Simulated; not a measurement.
# La3Sn7Co2, PBE: a self-consistent calculation at fixed positions

Program: an electronic-structure code (development build), plane waves with its own PAW datasets. The cell is strained, with displaced atoms. It was generated, and needn't be a real material.

## Input

Lengths are in Å, energies in eV and positions fractional. Keys for the starting density, mixing and convergence are left out.

```yaml
crystal:
  lattice:
    - [4.782415, -0.082563, 0.10207]
    - [2.639436, -14.062825, -0.015672]
    - [-0.102293, -0.022236, -4.693894]
  atoms:
    - { symbol: La, position: [0.124114, 0.625431, 0.995121] }
    - { symbol: La, position: [0.808037, 0.376211, 0.991443] }
    - { symbol: Sn, position: [0.115713, 0.833333, 0.461483] }
    - { symbol: Sn, position: [0.858528, 0.202567, 0.533953] }
    - { symbol: La, position: [0.533513, 0.003856, 0.521316] }
    - { symbol: Sn, position: [0.993301, 0.998427, 0.000419] }
    - { symbol: Sn, position: [0.239709, 0.442248, 0.535713] }
    - { symbol: Sn, position: [0.73928, 0.551154, 0.56282] }
    - { symbol: Sn, position: [0.359655, 0.182393, 0.994527] }
    - { symbol: Sn, position: [0.583003, 0.80655, 0.987145] }
    - { symbol: Co, position: [0.426317, 0.236338, 0.524797] }
    - { symbol: Co, position: [0.635972, 0.736087, 0.448287] }
kpoints:
  mp_grid: { grid: [4, 2, 4], shift: [0.5, 0.0, 0.5] }
magnetization:
  spin_polarized: false
scf:
  occupations: { method: fermi_dirac }
  lower_state_search: "off"
hamiltonian:
  pseudopotentials: { kind: paw }
  xc: pbe
basis:
  ecutwfc: 420
```

## Result

- Free energy: -71175.1631 eV per cell, -5931.2636 eV per atom (its zero depends on the PAW datasets)
- Energy extrapolated to zero smearing: -71175.0127 eV per cell
- Valence electrons: 165
- k-points at the start of the run: 16
- Spin: not polarised

Electrons near each atom are the smooth valence density's integral over a sphere (radii in Å: La 1.40, Sn 1.40, Co 1.39). The spheres may overlap, only waves up to 11 Å⁻¹ are summed, and the values aren't ionic charges.

| Atom | Electrons |
|---|---|
| La 1 | 8.17 |
| La 2 | 8.19 |
| Sn 3 | 12.24 |
| Sn 4 | 12.66 |
| La 5 | 8.24 |
| Sn 6 | 12.22 |
| Sn 7 | 12.37 |
| Sn 8 | 12.46 |
| Sn 9 | 12.33 |
| Sn 10 | 12.33 |
| Co 11 | 17.21 |
| Co 12 | 16.64 |

Long-wave Fourier components of the smooth valence density, as its integral over the cell times exp(-iG·r), in electrons:

| h k l | d, Å | Re | Im |
|---|---|---|---|
| 0 1 0 | 14.015 | 4.72 | -1.44 |
| 0 2 0 | 7.007 | -25.0 | -2.37 |
| 1 1 0 | 4.737 | -17.2 | -0.59 |
| 0 0 1 | 4.690 | -31.3 | 6.66 |
| 1 0 0 | 4.682 | -13.2 | 6.43 |
| 0 3 0 | 4.671 | -23.0 | 3.69 |
| 0 1 1 | 4.462 | 24.1 | -2.47 |
| 0 1 -1 | 4.434 | 3.01 | 7.94 |
| 1 2 0 | 4.315 | 33.2 | 1.34 |
| 1 -1 0 | 4.194 | 14.8 | -6.44 |
| 0 2 1 | 3.917 | 18.8 | 6.82 |
| 0 2 -1 | 3.879 | 12.4 | -6.00 |
| 1 3 0 | 3.701 | 16.4 | 12.8 |
| 1 -2 0 | 3.574 | 21.7 | -8.76 |

This state isn't known to be the ground state.
